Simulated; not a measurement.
# Sb4O10, r2SCAN: a self-consistent calculation at fixed positions

Program: an electronic-structure code (development build), plane waves with its own PAW datasets. The cell is a known structure type with other elements put in, at an estimated volume. It was generated, and needn't be a real material.

## Input

Lengths are in Å, energies in eV and positions fractional. Keys for the starting density, mixing and convergence are left out.

```yaml
crystal:
  lattice:
    - [0.0, 4.36658, 2.83303]
    - [0.0, -4.36658, 2.83303]
    - [8.778359, 0.0, -2.83303]
  atoms:
    - { symbol: Sb, position: [0.34417, 0.00537, 0.34954] }
    - { symbol: Sb, position: [0.65583, 0.99463, 0.65046] }
    - { symbol: Sb, position: [0.74463, 0.90583, 0.15046] }
    - { symbol: Sb, position: [0.75537, 0.59417, 0.84954] }
    - { symbol: O, position: [0.51308, 0.34308, 0.38796] }
    - { symbol: O, position: [0.95512, 0.12512, 0.61204] }
    - { symbol: O, position: [0.87512, 0.20512, 0.11204] }
    - { symbol: O, position: [0.09308, 0.76308, 0.88796] }
    - { symbol: O, position: [0.45859, 0.81943, 0.22682] }
    - { symbol: O, position: [0.59261, 0.23177, 0.77318] }
    - { symbol: O, position: [0.98177, 0.84261, 0.27318] }
    - { symbol: O, position: [0.56943, 0.70859, 0.72682] }
    - { symbol: O, position: [0.3566, 0.8566, 0.5] }
    - { symbol: O, position: [0.6066, 0.6066, 0.0] }
kpoints:
  mp_grid: { grid: [4, 4, 2], shift: [0.0, 0.0, 0.0] }
magnetization:
  spin_polarized: false
scf:
  occupations: { method: fermi_dirac }
  lower_state_search: "off"
hamiltonian:
  pseudopotentials: { kind: paw }
  xc: r2scan
basis:
  ecutwfc: 500
```

## Result

- Free energy: -31649.4306 eV per cell, -2260.6736 eV per atom (its zero depends on the PAW datasets)
- Energy extrapolated to zero smearing: -31649.4306 eV per cell
- Valence electrons: 120
- k-points at the start of the run: 14
- Spin: not polarised

Electrons near each atom are the smooth valence density's integral over a sphere (radii in Å: Sb 1.40, O 0.95). The spheres may overlap, only waves up to 11 Å⁻¹ are summed, and the values aren't ionic charges.

| Atom | Electrons |
|---|---|
| Sb 1 | 16.72 |
| Sb 2 | 16.72 |
| Sb 3 | 16.72 |
| Sb 4 | 16.72 |
| O 5 | 6.06 |
| O 6 | 6.06 |
| O 7 | 6.06 |
| O 8 | 6.06 |
| O 9 | 6.22 |
| O 10 | 6.22 |
| O 11 | 6.22 |
| O 12 | 6.22 |
| O 13 | 6.20 |
| O 14 | 6.20 |

Long-wave Fourier components of the smooth valence density, as its integral over the cell times exp(-iG·r), in electrons:

| h k l | d, Å | Re | Im |
|---|---|---|---|
| 0 1 0 | 4.588 | 28.7 | 21.0 |
| 0 1 -1 | 4.588 | -21.0 | 28.7 |
| 1 0 0 | 4.588 | -21.0 | 28.7 |
| 1 0 -1 | 4.588 | 28.7 | 21.0 |
| 0 0 2 | 4.389 | -20.0 | 0.00 |
| 1 -1 1 | 3.910 | 13.5 | 0.00 |
| 1 -1 -1 | 3.910 | 13.5 | 0.00 |
| 0 1 1 | 3.690 | -16.4 | -4.89 |
| 0 1 -2 | 3.690 | -4.89 | 16.4 |
| 1 0 1 | 3.690 | -4.89 | 16.4 |
| 1 0 -2 | 3.690 | -16.4 | -4.89 |
| 1 -1 2 | 3.096 | 49.2 | 0.00 |
| 1 -1 -2 | 3.096 | -49.2 | 0.00 |
| 0 1 2 | 2.824 | -14.1 | -23.9 |

This state isn't known to be the ground state.
